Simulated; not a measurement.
# K4H4O4, a composed functional: a self-consistent calculation at fixed positions

Program: an electronic-structure code (development build), plane waves with its own PAW datasets. The cell is strained, with displaced atoms. It was generated, and needn't be a real material.

## Input

Lengths are in Å, energies in eV and positions fractional. Keys for the starting density, mixing and convergence are left out.

```yaml
crystal:
  lattice:
    - [5.977695, -0.088374, -0.052975]
    - [-0.059016, 4.030486, 0.004033]
    - [-2.785586, 0.047629, 7.442652]
  atoms:
    - { symbol: K, position: [0.769493, 0.257096, 0.060194] }
    - { symbol: K, position: [0.738407, 0.75419, 0.434215] }
    - { symbol: K, position: [0.240759, 0.741419, 0.943176] }
    - { symbol: K, position: [0.254137, 0.266819, 0.55268] }
    - { symbol: H, position: [0.317912, 0.138802, 0.245398] }
    - { symbol: H, position: [0.189638, 0.635924, 0.258742] }
    - { symbol: H, position: [0.697908, 0.86225, 0.762251] }
    - { symbol: H, position: [0.808359, 0.365805, 0.728676] }
    - { symbol: O, position: [0.440311, 0.264985, 0.20586] }
    - { symbol: O, position: [0.049591, 0.759131, 0.283501] }
    - { symbol: O, position: [0.560042, 0.743741, 0.794444] }
    - { symbol: O, position: [0.948601, 0.222144, 0.712805] }
kpoints:
  mp_grid: { grid: [3, 5, 3], shift: [0.0, 0.0, 0.0] }
magnetization:
  spin_polarized: false
scf:
  occupations: { method: gaussian, width: 0.0302 }
  lower_state_search: "off"
hamiltonian:
  pseudopotentials: { kind: paw }
  xc: { exchange: r2scan, correlation: pbesol }
basis:
  ecutwfc: 500
```

## Result

- Free energy: -8533.3840 eV per cell, -711.1153 eV per atom (its zero depends on the PAW datasets)
- Energy extrapolated to zero smearing: -8533.3840 eV per cell
- Valence electrons: 64
- k-points at the start of the run: 23
- Spin: not polarised

Electrons near each atom are the smooth valence density's integral over a sphere (radii in Å: K 1.40, H 0.66, O 0.95). The spheres may overlap, only waves up to 11 Å⁻¹ are summed, and the values aren't ionic charges.

| Atom | Electrons |
|---|---|
| K 1 | 7.86 |
| K 2 | 7.86 |
| K 3 | 7.86 |
| K 4 | 7.86 |
| H 5 | 0.96 |
| H 6 | 0.86 |
| H 7 | 0.89 |
| H 8 | 0.84 |
| O 9 | 5.78 |
| O 10 | 5.74 |
| O 11 | 5.75 |
| O 12 | 5.72 |

Long-wave Fourier components of the smooth valence density, as its integral over the cell times exp(-iG·r), in electrons:

| h k l | d, Å | Re | Im |
|---|---|---|---|
| 0 0 1 | 7.418 | 0.65 | -0.79 |
| 1 0 0 | 5.578 | 0.81 | 0.05 |
| 1 0 -1 | 5.507 | -3.55 | 0.10 |
| 0 1 0 | 4.029 | -0.61 | 0.11 |
| 1 0 1 | 3.845 | -3.88 | 0.03 |
| 1 0 -2 | 3.775 | 0.34 | -0.14 |
| 0 0 2 | 3.709 | -3.00 | 0.30 |
| 0 1 1 | 3.543 | -0.30 | 0.93 |
| 0 1 -1 | 3.538 | -0.47 | -0.22 |
| 1 -1 0 | 3.309 | 1.63 | 1.57 |
| 1 -1 -1 | 3.296 | -0.36 | -0.62 |
| 1 1 0 | 3.225 | 0.45 | 0.57 |
| 1 1 -1 | 3.210 | 0.89 | -1.23 |
| 2 0 -1 | 2.987 | -0.68 | 0.63 |

This state isn't known to be the ground state.
